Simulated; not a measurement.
# B2Co3Ta, PBE: a self-consistent calculation at fixed positions

Program: an electronic-structure code (development build), plane waves with its own PAW datasets. The cell is a known structure type with other elements put in, then strained and with its atoms displaced. It was generated, and needn't be a real material.

## Input

Lengths are in Å, energies in eV and positions fractional. Keys for the starting density, mixing and convergence are left out.

```yaml
crystal:
  lattice:
    - [2.448019, 4.153787, 0.082627]
    - [-2.473085, 4.168259, 0.040763]
    - [0.02626, 0.044686, 3.088034]
  atoms:
    - { symbol: B, position: [0.366028, 0.354819, 0.006475] }
    - { symbol: B, position: [0.685685, 0.706923, 0.06329] }
    - { symbol: Co, position: [0.476136, 0.480365, 0.515923] }
    - { symbol: Co, position: [0.468689, 0.976494, 0.518929] }
    - { symbol: Co, position: [0.978545, 0.507536, 0.488926] }
    - { symbol: Ta, position: [0.011985, 0.893598, 0.999309] }
kpoints:
  mp_grid: { grid: [4, 4, 6], shift: [0.0, 0.0, 0.5] }
magnetization:
  spin_polarized: false
scf:
  occupations: { method: fermi_dirac }
  lower_state_search: "off"
hamiltonian:
  pseudopotentials: { kind: paw }
  xc: pbe
basis:
  ecutwfc: 420
```

## Result

- Free energy: -25622.9984 eV per cell, -4270.4997 eV per atom (its zero depends on the PAW datasets)
- Energy extrapolated to zero smearing: -25622.9245 eV per cell
- Valence electrons: 70
- k-points at the start of the run: 48
- Spin: not polarised

Electrons near each atom are the smooth valence density's integral over a sphere (radii in Å: B 1.15, Co 1.39, Ta 1.40). The spheres may overlap, only waves up to 11 Å⁻¹ are summed, and the values aren't ionic charges.

| Atom | Electrons |
|---|---|
| B 1 | 3.39 |
| B 2 | 3.43 |
| Co 3 | 17.75 |
| Co 4 | 17.46 |
| Co 5 | 17.61 |
| Ta 6 | 11.33 |

Long-wave Fourier components of the smooth valence density, as its integral over the cell times exp(-iG·r), in electrons:

| h k l | d, Å | Re | Im |
|---|---|---|---|
| 0 1 0 | 4.247 | -9.29 | 7.05 |
| 1 0 0 | 4.223 | -7.39 | -3.37 |
| 1 1 0 | 4.160 | -8.64 | 3.51 |
| 0 0 1 | 3.087 | -28.7 | 1.27 |
| 1 0 1 | 2.528 | 16.1 | -0.95 |
| 1 1 1 | 2.514 | 14.2 | 6.05 |
| 0 1 1 | 2.497 | 14.8 | 3.61 |
| 0 1 -1 | 2.497 | 14.1 | 1.31 |
| 1 -1 0 | 2.460 | -5.53 | -5.64 |
| 1 0 -1 | 2.458 | 13.9 | 5.09 |
| 1 1 -1 | 2.445 | 14.1 | 3.86 |
| 1 2 0 | 2.422 | -6.02 | -5.62 |
| 2 1 0 | 2.409 | -5.70 | 0.04 |
| 0 2 0 | 2.123 | 29.5 | 8.52 |

This state isn't known to be the ground state.
